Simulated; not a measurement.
# Be4Sn2Tl10, r2SCAN: a self-consistent calculation at fixed positions

Program: an electronic-structure code (development build), plane waves with its own PAW datasets. The cell is a known structure type with other elements put in, at an estimated volume. It was generated, and needn't be a real material.

## Input

Lengths are in Å, energies in eV and positions fractional. Keys for the starting density, mixing and convergence are left out.

```yaml
crystal:
  lattice:
    - [4.774389, 0.0, 0.0]
    - [2.387194, -8.788052, 0.0]
    - [0.0, 0.0, -9.582979]
  atoms:
    - { symbol: Be, position: [0.79365, 0.4127, 0.75] }
    - { symbol: Be, position: [0.20635, 0.5873, 0.25] }
    - { symbol: Be, position: [0.0, 0.0, 0.0] }
    - { symbol: Be, position: [0.0, 0.0, 0.5] }
    - { symbol: Sn, position: [0.44323, 0.11354, 0.75] }
    - { symbol: Sn, position: [0.55677, 0.88646, 0.25] }
    - { symbol: Tl, position: [0.18519, 0.62962, 0.89132] }
    - { symbol: Tl, position: [0.81481, 0.37038, 0.39132] }
    - { symbol: Tl, position: [0.81481, 0.37038, 0.10868] }
    - { symbol: Tl, position: [0.18519, 0.62962, 0.60868] }
    - { symbol: Tl, position: [0.3441, 0.3118, 0.98482] }
    - { symbol: Tl, position: [0.6559, 0.6882, 0.48482] }
    - { symbol: Tl, position: [0.6559, 0.6882, 0.01518] }
    - { symbol: Tl, position: [0.3441, 0.3118, 0.51518] }
    - { symbol: Tl, position: [0.60207, 0.79586, 0.75] }
    - { symbol: Tl, position: [0.39793, 0.20414, 0.25] }
kpoints:
  mp_grid: { grid: [4, 2, 2], shift: [0.5, 0.0, 0.5] }
magnetization:
  spin_polarized: false
scf:
  occupations: { method: fermi_dirac, width: 0.0234 }
  lower_state_search: "off"
hamiltonian:
  pseudopotentials: { kind: paw }
  xc: r2scan
basis:
  ecutwfc: 500
```

## Result

- Free energy: -127017.8340 eV per cell, -7938.6146 eV per atom (its zero depends on the PAW datasets)
- Energy extrapolated to zero smearing: -127017.8333 eV per cell
- Valence electrons: 166
- k-points at the start of the run: 4
- Spin: not polarised

Electrons near each atom are the smooth valence density's integral over a sphere (radii in Å: Be 1.31, Sn 1.40, Tl 1.40). The spheres may overlap, only waves up to 11 Å⁻¹ are summed, and the values aren't ionic charges.

| Atom | Electrons |
|---|---|
| Be 1 | 1.15 |
| Be 2 | 1.15 |
| Be 3 | 1.06 |
| Be 4 | 1.06 |
| Sn 5 | 12.17 |
| Sn 6 | 12.17 |
| Tl 7 | 11.53 |
| Tl 8 | 11.53 |
| Tl 9 | 11.53 |
| Tl 10 | 11.53 |
| Tl 11 | 11.52 |
| Tl 12 | 11.52 |
| Tl 13 | 11.52 |
| Tl 14 | 11.52 |
| Tl 15 | 11.50 |
| Tl 16 | 11.50 |

Long-wave Fourier components of the smooth valence density, as its integral over the cell times exp(-iG·r), in electrons:

| h k l | d, Å | Re | Im |
|---|---|---|---|
| 0 1 0 | 8.788 | -23.9 | 0.00 |
| 0 1 1 | 6.477 | -20.2 | 0.00 |
| 0 1 -1 | 6.477 | 20.2 | 0.00 |
| 0 0 2 | 4.792 | 5.10 | 0.00 |
| 1 0 0 | 4.607 | -39.2 | 0.00 |
| 1 1 0 | 4.607 | -39.1 | 0.00 |
| 0 2 0 | 4.394 | -38.9 | 0.00 |
| 0 1 2 | 4.207 | -36.1 | 0.00 |
| 0 1 -2 | 4.207 | -36.1 | 0.00 |
| 1 0 1 | 4.152 | 18.4 | 0.00 |
| 1 0 -1 | 4.152 | -18.4 | 0.00 |
| 1 1 1 | 4.152 | -18.4 | 0.00 |
| 1 1 -1 | 4.152 | 18.4 | 0.00 |
| 0 2 1 | 3.994 | 28.6 | 0.00 |

This state isn't known to be the ground state.
